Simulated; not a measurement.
# Rb4Cl12Mn2Pt, r2SCAN: a self-consistent calculation at fixed positions

Program: an electronic-structure code (development build), plane waves with its own PAW datasets. The cell is a crystal's, with a point defect. It was generated, and needn't be a real material.

## Input

Lengths are in Å, energies in eV and positions fractional. Keys for the starting density, mixing and convergence are left out.

```yaml
crystal:
  lattice:
    - [-5.095782, 0.030564, 5.168888]
    - [5.0002, 0.072072, 5.073306]
    - [0.041509, 10.090697, 0.102636]
  atoms:
    - { symbol: Rb, position: [0.010398, 0.494584, 0.254745] }
    - { symbol: Rb, position: [0.49123, 0.019671, 0.749268] }
    - { symbol: Rb, position: [0.993842, 0.481841, 0.755579] }
    - { symbol: Rb, position: [0.494961, 0.010258, 0.251538] }
    - { symbol: Cl, position: [0.290486, 0.73021, 0.52706] }
    - { symbol: Cl, position: [0.77791, 0.228077, 0.006026] }
    - { symbol: Cl, position: [0.018635, 0.991331, 0.220685] }
    - { symbol: Cl, position: [0.51299, 0.489798, 0.70769] }
    - { symbol: Cl, position: [0.21484, 0.768176, 0.989383] }
    - { symbol: Cl, position: [0.752555, 0.254332, 0.505158] }
    - { symbol: Cl, position: [0.024214, 0.007838, 0.778612] }
    - { symbol: Cl, position: [0.516941, 0.472188, 0.260817] }
    - { symbol: Cl, position: [0.222538, 0.2182, 0.984899] }
    - { symbol: Cl, position: [0.721678, 0.740961, 0.510925] }
    - { symbol: Cl, position: [0.289938, 0.257656, 0.522399] }
    - { symbol: Cl, position: [0.76485, 0.75123, 0.986534] }
    - { symbol: Mn, position: [0.034531, 0.017033, 0.999382] }
    - { symbol: Mn, position: [0.526732, 0.492776, 0.493827] }
    - { symbol: Pt, position: [0.463763, 0.420509, 0.025807] }
kpoints:
  mp_grid: { grid: [3, 3, 2], shift: [0.5, 0.5, 0.0] }
magnetization:
  spin_polarized: false
scf:
  occupations: { method: gaussian, width: 0.0734 }
  lower_state_search: "off"
hamiltonian:
  pseudopotentials: { kind: paw }
  xc: r2scan
basis:
  ecutwfc: 500
```

## Result

- Free energy: -46480.8059 eV per cell, -2446.3582 eV per atom (its zero depends on the PAW datasets)
- Energy extrapolated to zero smearing: -46480.7333 eV per cell
- Valence electrons: 168
- k-points at the start of the run: 10
- Spin: not polarised

Electrons near each atom are the smooth valence density's integral over a sphere (radii in Å: Rb 1.40, Cl 1.28, Mn 1.40, Pt 1.40). The spheres may overlap, only waves up to 11 Å⁻¹ are summed, and the values aren't ionic charges.

| Atom | Electrons |
|---|---|
| Rb 1 | 7.43 |
| Rb 2 | 7.45 |
| Rb 3 | 7.44 |
| Rb 4 | 7.44 |
| Cl 5 | 6.19 |
| Cl 6 | 6.23 |
| Cl 7 | 6.24 |
| Cl 8 | 6.28 |
| Cl 9 | 6.26 |
| Cl 10 | 6.20 |
| Cl 11 | 6.26 |
| Cl 12 | 6.27 |
| Cl 13 | 6.50 |
| Cl 14 | 6.20 |
| Cl 15 | 6.20 |
| Cl 16 | 6.16 |
| Mn 17 | 15.09 |
| Mn 18 | 14.58 |
| Pt 19 | 16.70 |

Long-wave Fourier components of the smooth valence density, as its integral over the cell times exp(-iG·r), in electrons:

| h k l | d, Å | Re | Im |
|---|---|---|---|
| 0 0 1 | 10.089 | 16.9 | 0.72 |
| 1 0 0 | 7.258 | -16.0 | -5.15 |
| 0 1 0 | 7.121 | -12.9 | -13.6 |
| 1 0 1 | 5.915 | 24.2 | -6.17 |
| 0 1 1 | 5.874 | 19.8 | -4.78 |
| 1 0 -1 | 5.869 | 21.9 | -11.7 |
| 0 1 -1 | 5.764 | 22.2 | -10.3 |
| 1 1 0 | 5.120 | 32.7 | 1.22 |
| 1 -1 0 | 5.047 | 36.0 | -11.8 |
| 0 0 2 | 5.044 | 36.4 | -7.08 |
| 1 1 1 | 4.603 | 13.9 | 3.10 |
| 1 -1 -1 | 4.529 | 15.2 | -2.90 |
| 1 1 -1 | 4.529 | 6.54 | 9.23 |
| 1 -1 1 | 4.499 | 13.0 | -6.22 |

This state isn't known to be the ground state.
